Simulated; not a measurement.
# Se4Sc4, PBE: a self-consistent calculation at fixed positions

Program: an electronic-structure code (development build), plane waves with its own PAW datasets. The cell is strained, with displaced atoms. It was generated, and needn't be a real material.

## Input

Lengths are in Å, energies in eV and positions fractional. Keys for the starting density, mixing and convergence are left out.

```yaml
crystal:
  lattice:
    - [-2.668327, 0.012375, 2.730905]
    - [2.758929, -5.43104, 2.796758]
    - [2.640453, 5.337313, 2.72778]
  atoms:
    - { symbol: Se, position: [0.00458, 0.245008, 0.75173] }
    - { symbol: Se, position: [0.003091, 0.760924, 0.249931] }
    - { symbol: Se, position: [0.498983, 0.255676, 0.261393] }
    - { symbol: Se, position: [0.48787, 0.755428, 0.7554] }
    - { symbol: Sc, position: [0.019962, 0.004099, 0.012549] }
    - { symbol: Sc, position: [0.986479, 0.505681, 0.505911] }
    - { symbol: Sc, position: [0.501933, 0.997337, 0.498176] }
    - { symbol: Sc, position: [0.485977, 0.487884, 0.988334] }
kpoints:
  mp_grid: { grid: [5, 3, 3], shift: [0.5, 0.5, 0.5] }
magnetization:
  spin_polarized: false
scf:
  occupations: { method: fermi_dirac, width: 0.0503 }
  lower_state_search: "off"
hamiltonian:
  pseudopotentials: { kind: paw }
  xc: pbe
basis:
  ecutwfc: 420
```

## Result

- Free energy: -30432.1055 eV per cell, -3804.0132 eV per atom (its zero depends on the PAW datasets)
- Energy extrapolated to zero smearing: -30432.0816 eV per cell
- Valence electrons: 108
- k-points at the start of the run: 23
- Spin: not polarised

Electrons near each atom are the smooth valence density's integral over a sphere (radii in Å: Se 1.40, Sc 1.40). The spheres may overlap, only waves up to 11 Å⁻¹ are summed, and the values aren't ionic charges.

| Atom | Electrons |
|---|---|
| Se 1 | 15.31 |
| Se 2 | 15.30 |
| Se 3 | 15.31 |
| Se 4 | 15.30 |
| Sc 5 | 9.70 |
| Sc 6 | 9.64 |
| Sc 7 | 9.69 |
| Sc 8 | 9.65 |

Long-wave Fourier components of the smooth valence density, as the integral over the cell of the density times exp(-iG·r), in electrons:

| h k l | d, Å | Re | Im |
|---|---|---|---|
| 0 1 0 | 6.348 | 1.46 | -0.50 |
| 0 0 1 | 6.203 | -0.43 | 0.22 |
| 0 1 -1 | 5.383 | 0.02 | 1.30 |
| 0 1 1 | 3.861 | 0.10 | -1.14 |
| 1 0 0 | 3.817 | -0.03 | -2.53 |
| 1 1 0 | 3.293 | 1.71 | -0.33 |
| 0 2 -1 | 3.285 | -2.07 | 0.89 |
| 1 0 1 | 3.284 | 1.45 | -2.89 |
| 1 -1 0 | 3.250 | 0.49 | -1.30 |
| 0 1 -2 | 3.224 | -2.27 | 1.01 |
| 1 0 -1 | 3.219 | -0.29 | -1.44 |
| 0 2 0 | 3.174 | -18.7 | 2.87 |
| 1 -1 1 | 3.124 | -18.7 | -0.47 |
| 1 1 -1 | 3.103 | -18.6 | 0.16 |

This state isn't known to be the ground state.
